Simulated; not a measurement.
# Sb4Au4Sn4, r2SCAN: a self-consistent calculation at fixed positions

Program: an electronic-structure code (development build), plane waves with its own PAW datasets. The cell is a known structure type with other elements put in, then strained and with its atoms displaced. It was generated, and needn't be a real material.

## Input

Lengths are in Å, energies in eV and positions fractional. Keys for the starting density, mixing and convergence are left out.

```yaml
crystal:
  lattice:
    - [-5.576337, -0.023707, 0.001851]
    - [2.784939, 0.017032, 9.747883]
    - [2.809428, 4.996324, 0.001736]
  atoms:
    - { symbol: Sb, position: [0.527126, 0.121283, 0.170326] }
    - { symbol: Sb, position: [0.678503, 0.426874, 0.22753] }
    - { symbol: Sb, position: [0.449767, 0.923552, 0.804177] }
    - { symbol: Sb, position: [0.242152, 0.607337, 0.667116] }
    - { symbol: Au, position: [0.973507, 0.972505, 0.323233] }
    - { symbol: Au, position: [0.299019, 0.500281, 0.299923] }
    - { symbol: Au, position: [0.019613, 0.974129, 0.755034] }
    - { symbol: Au, position: [0.792313, 0.519184, 0.745574] }
    - { symbol: Sn, position: [0.327829, 0.270327, 0.598283] }
    - { symbol: Sn, position: [0.970313, 0.244471, 0.868139] }
    - { symbol: Sn, position: [0.767951, 0.748243, 0.477917] }
    - { symbol: Sn, position: [0.08072, 0.731289, 0.07884] }
kpoints:
  mp_grid: { grid: [4, 2, 4], shift: [0.0, 0.5, 0.5] }
magnetization:
  spin_polarized: false
scf:
  occupations: { method: fermi_dirac }
  lower_state_search: "off"
hamiltonian:
  pseudopotentials: { kind: paw }
  xc: r2scan
basis:
  ecutwfc: 500
```

## Result

- Free energy: -102799.1514 eV per cell, -8566.5959 eV per atom (its zero depends on the PAW datasets)
- Energy extrapolated to zero smearing: -102799.0682 eV per cell
- Valence electrons: 192
- k-points at the start of the run: 16
- Spin: not polarised

Electrons near each atom are the smooth valence density's integral over a sphere (radii in Å: Sb 1.40, Au 1.40, Sn 1.40). The spheres may overlap, only waves up to 11 Å⁻¹ are summed, and the values aren't ionic charges.

| Atom | Electrons |
|---|---|
| Sb 1 | 13.08 |
| Sb 2 | 13.08 |
| Sb 3 | 13.21 |
| Sb 4 | 13.17 |
| Au 5 | 18.13 |
| Au 6 | 18.12 |
| Au 7 | 18.30 |
| Au 8 | 18.15 |
| Sn 9 | 12.23 |
| Sn 10 | 12.13 |
| Sn 11 | 12.50 |
| Sn 12 | 12.29 |

Long-wave Fourier components of the smooth valence density, as its integral over the cell times exp(-iG·r), in electrons:

| h k l | d, Å | Re | Im |
|---|---|---|---|
| 0 1 0 | 9.749 | -4.20 | 7.58 |
| 0 0 1 | 4.984 | -9.11 | 9.49 |
| 0 2 0 | 4.874 | 34.0 | 1.41 |
| 1 0 -1 | 4.738 | -0.87 | -11.7 |
| 1 -1 -1 | 4.738 | -34.8 | -0.29 |
| 1 0 0 | 4.707 | 18.9 | -4.02 |
| 1 -1 0 | 4.704 | 16.4 | -15.8 |
| 0 1 1 | 4.440 | 4.94 | -1.54 |
| 0 1 -1 | 4.436 | 14.2 | -12.9 |
| 1 1 -1 | 3.905 | -31.5 | 1.47 |
| 1 -2 -1 | 3.905 | 3.65 | 10.3 |
| 1 1 0 | 3.889 | 15.2 | 14.9 |
| 1 -2 0 | 3.884 | 11.1 | 0.94 |
| 0 2 1 | 3.487 | -4.55 | -5.66 |

This state isn't known to be the ground state.
